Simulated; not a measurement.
# Ba2IO6Re, a composed functional: a self-consistent calculation at fixed positions

Program: an electronic-structure code (development build), plane waves with its own PAW datasets. The cell is a known structure type with other elements put in, at an estimated volume. It was generated, and needn't be a real material.

## Input

Lengths are in Å, energies in eV and positions fractional. Keys for the starting density, mixing and convergence are left out.

```yaml
crystal:
  lattice:
    - [0.0, 4.293674, 4.293674]
    - [4.293674, 0.0, 4.293674]
    - [4.293674, 4.293674, 0.0]
  atoms:
    - { symbol: Ba, position: [0.25, 0.25, 0.25] }
    - { symbol: Ba, position: [0.75, 0.75, 0.75] }
    - { symbol: I, position: [0.5, 0.5, 0.5] }
    - { symbol: O, position: [0.75, 0.25, 0.25] }
    - { symbol: O, position: [0.25, 0.75, 0.25] }
    - { symbol: O, position: [0.25, 0.75, 0.75] }
    - { symbol: O, position: [0.75, 0.25, 0.75] }
    - { symbol: O, position: [0.25, 0.25, 0.75] }
    - { symbol: O, position: [0.75, 0.75, 0.25] }
    - { symbol: Re, position: [0.0, 0.0, 0.0] }
kpoints:
  mp_grid: { grid: [2, 2, 2], shift: [0, 0, 0] }
magnetization:
  spin_polarized: false
scf:
  occupations: { method: cold, width: 0.2113 }
hamiltonian:
  pseudopotentials: { kind: paw }
  xc:
    exchange: hjs_pbesol
    correlation: pbesol
    exx: { coeff: 0.249, omega: 0.186 }
basis:
  ecutwfc: 420
```

## Result

The hybrid ran on the mesh above. Its free energy and density were then corrected to a 4×4×4 mesh, by adding the change that a PBEsol run showed between the two meshes.

- Free energy: -33384.1915 eV per cell, -3338.4191 eV per atom (its zero depends on the PAW datasets)
- Valence electrons: 88
- k-points at the start of the run: 3
- Spin: not polarised

Electrons near each atom are the smooth valence density's integral over a sphere (radii in Å: Ba 1.40, I 1.40, O 0.95, Re 1.40). The spheres may overlap, only waves up to 11 Å⁻¹ are summed, and the values aren't ionic charges.

| Atom | Electrons |
|---|---|
| Ba 1 | 7.29 |
| Ba 2 | 7.29 |
| I 3 | 15.00 |
| O 4 | 5.63 |
| O 5 | 5.63 |
| O 6 | 5.63 |
| O 7 | 5.63 |
| O 8 | 5.63 |
| O 9 | 5.63 |
| Re 10 | 13.47 |

Long-wave Fourier components of the smooth valence density, as its integral over the cell times exp(-iG·r), in electrons:

| h k l | d, Å | Re | Im |
|---|---|---|---|
| 1 1 1 | 4.958 | -1.69 | 0.00 |
| 0 0 1 | 4.958 | -1.69 | 0.00 |
| 0 1 0 | 4.958 | -1.69 | 0.00 |
| 1 0 0 | 4.958 | -1.69 | 0.00 |
| 0 1 1 | 4.294 | 22.6 | 0.00 |
| 1 0 1 | 4.294 | 22.6 | 0.00 |
| 1 1 0 | 4.294 | 22.6 | 0.00 |
| 1 1 2 | 3.036 | 15.9 | 0.00 |
| 1 2 1 | 3.036 | 15.9 | 0.00 |
| 1 -1 0 | 3.036 | 15.9 | 0.00 |
| 2 1 1 | 3.036 | 15.9 | 0.00 |
| 0 1 -1 | 3.036 | 15.9 | 0.00 |
| 1 0 -1 | 3.036 | 15.9 | 0.00 |
| 0 1 2 | 2.589 | -1.77 | 0.00 |

This state isn't known to be the ground state.
